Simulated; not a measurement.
# O2Pt2, r2SCAN: a self-consistent calculation at fixed positions

Program: an electronic-structure code (development build), plane waves with its own PAW datasets. The cell is a known structure type with other elements put in, at an estimated volume. It was generated, and needn't be a real material.

## Input

Lengths are in Å, energies in eV and positions fractional. Keys for the starting density, mixing and convergence are left out.

```yaml
crystal:
  lattice:
    - [3.11571, 0.0, 0.0]
    - [0.0, 3.11571, 0.0]
    - [0.0, 0.0, 5.478284]
  atoms:
    - { symbol: O, position: [0.0, 0.0, 0.25] }
    - { symbol: O, position: [0.0, 0.0, 0.75] }
    - { symbol: Pt, position: [0.5, 0.0, 0.0] }
    - { symbol: Pt, position: [0.0, 0.5, 0.5] }
kpoints:
  mp_grid: { grid: [6, 6, 4], shift: [0.0, 0.0, 0.5] }
magnetization:
  spin_polarized: false
scf:
  occupations: { method: fermi_dirac }
  lower_state_search: "off"
hamiltonian:
  pseudopotentials: { kind: paw }
  xc: r2scan
basis:
  ecutwfc: 500
```

## Result

- Free energy: -26207.0846 eV per cell, -6551.7711 eV per atom (its zero depends on the PAW datasets)
- Energy extrapolated to zero smearing: -26207.0656 eV per cell
- Valence electrons: 48
- k-points at the start of the run: 20
- Spin: not polarised

Electrons near each atom are the smooth valence density's integral over a sphere (radii in Å: O 0.95, Pt 1.40). The spheres may overlap, only waves up to 11 Å⁻¹ are summed, and the values aren't ionic charges.

| Atom | Electrons |
|---|---|
| O 1 | 5.71 |
| O 2 | 5.71 |
| Pt 3 | 17.06 |
| Pt 4 | 17.06 |

Long-wave Fourier components of the smooth valence density, as its integral over the cell times exp(-iG·r), in electrons:

| h k l | d, Å | Re | Im |
|---|---|---|---|
| 0 1 0 | 3.116 | 8.62 | 0.00 |
| 1 0 0 | 3.116 | 8.62 | 0.00 |
| 0 0 2 | 2.739 | 11.8 | 0.00 |
| 0 1 1 | 2.708 | 19.5 | 0.00 |
| 0 1 -1 | 2.708 | 19.5 | 0.00 |
| 1 0 1 | 2.708 | -19.5 | 0.00 |
| 1 0 -1 | 2.708 | -19.5 | 0.00 |
| 1 1 0 | 2.203 | -8.23 | 0.00 |
| 1 -1 0 | 2.203 | -8.23 | 0.00 |
| 0 1 2 | 2.057 | -6.35 | 0.00 |
| 0 1 -2 | 2.057 | -6.35 | 0.00 |
| 1 0 2 | 2.057 | -6.35 | 0.00 |
| 1 0 -2 | 2.057 | -6.35 | 0.00 |
| 1 1 2 | 1.717 | -14.2 | 0.00 |

This state isn't known to be the ground state.
